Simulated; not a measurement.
# Ba4Si4Zn4, r2SCAN: a self-consistent calculation at fixed positions

Program: an electronic-structure code (development build), plane waves with its own PAW datasets. The cell is strained, with displaced atoms. It was generated, and needn't be a real material.

## Input

Lengths are in Å, energies in eV and positions fractional. Keys for the starting density, mixing and convergence are left out.

```yaml
crystal:
  lattice:
    - [6.672581, 3.652242, -0.036438]
    - [-2.263729, 3.720719, 0.129835]
    - [2.020927, 3.911444, 9.97646]
  atoms:
    - { symbol: Ba, position: [0.990852, 0.00276, 0.991792] }
    - { symbol: Ba, position: [0.502121, 0.523838, 0.998679] }
    - { symbol: Ba, position: [0.256412, 0.245488, 0.507681] }
    - { symbol: Ba, position: [0.75758, 0.777157, 0.495574] }
    - { symbol: Si, position: [0.041056, 0.375063, 0.23851] }
    - { symbol: Si, position: [0.556575, 0.873971, 0.235749] }
    - { symbol: Si, position: [0.459671, 0.118974, 0.763273] }
    - { symbol: Si, position: [0.954755, 0.611768, 0.755188] }
    - { symbol: Zn, position: [0.277259, 0.625556, 0.756538] }
    - { symbol: Zn, position: [0.779299, 0.09527, 0.76901] }
    - { symbol: Zn, position: [0.195375, 0.889778, 0.245619] }
    - { symbol: Zn, position: [0.730947, 0.399198, 0.247794] }
kpoints:
  mp_grid: { grid: [3, 4, 2], shift: [0.5, 0.5, 0.5] }
magnetization:
  spin_polarized: false
scf:
  occupations: { method: fermi_dirac }
  lower_state_search: "off"
hamiltonian:
  pseudopotentials: { kind: paw }
  xc: r2scan
basis:
  ecutwfc: 500
```

## Result

- Free energy: -39721.8379 eV per cell, -3310.1532 eV per atom (its zero depends on the PAW datasets)
- Energy extrapolated to zero smearing: -39721.7765 eV per cell
- Valence electrons: 104
- k-points at the start of the run: 12
- Spin: not polarised

Electrons near each atom are the smooth valence density's integral over a sphere (radii in Å: Ba 1.40, Si 1.40, Zn 1.40). The spheres may overlap, only waves up to 11 Å⁻¹ are summed, and the values aren't ionic charges.

| Atom | Electrons |
|---|---|
| Ba 1 | 7.38 |
| Ba 2 | 7.39 |
| Ba 3 | 7.35 |
| Ba 4 | 7.35 |
| Si 5 | 3.31 |
| Si 6 | 3.16 |
| Si 7 | 3.22 |
| Si 8 | 3.27 |
| Zn 9 | 11.32 |
| Zn 10 | 11.37 |
| Zn 11 | 11.27 |
| Zn 12 | 11.38 |

Long-wave Fourier components of the smooth valence density, as the integral over the cell of the density times exp(-iG·r), in electrons:

| h k l | d, Å | Re | Im |
|---|---|---|---|
| 0 0 1 | 9.917 | 3.40 | 0.64 |
| 1 0 0 | 7.113 | 2.65 | 1.53 |
| 1 0 1 | 7.078 | 1.42 | -0.81 |
| 1 0 -1 | 5.006 | -1.28 | 3.09 |
| 1 0 2 | 4.969 | -5.12 | 0.44 |
| 0 0 2 | 4.958 | -26.4 | 2.73 |
| 0 1 1 | 4.297 | -0.66 | 2.15 |
| 0 1 0 | 4.194 | 1.91 | 2.49 |
| 1 -1 0 | 3.848 | -1.46 | 0.75 |
| 2 0 1 | 3.799 | -0.82 | -0.93 |
| 0 1 2 | 3.732 | 0.83 | 0.36 |
| 1 1 1 | 3.700 | -7.07 | -1.03 |
| 1 -1 -1 | 3.656 | 25.6 | 3.12 |
| 2 0 0 | 3.557 | -27.5 | -0.65 |

This state isn't known to be the ground state.
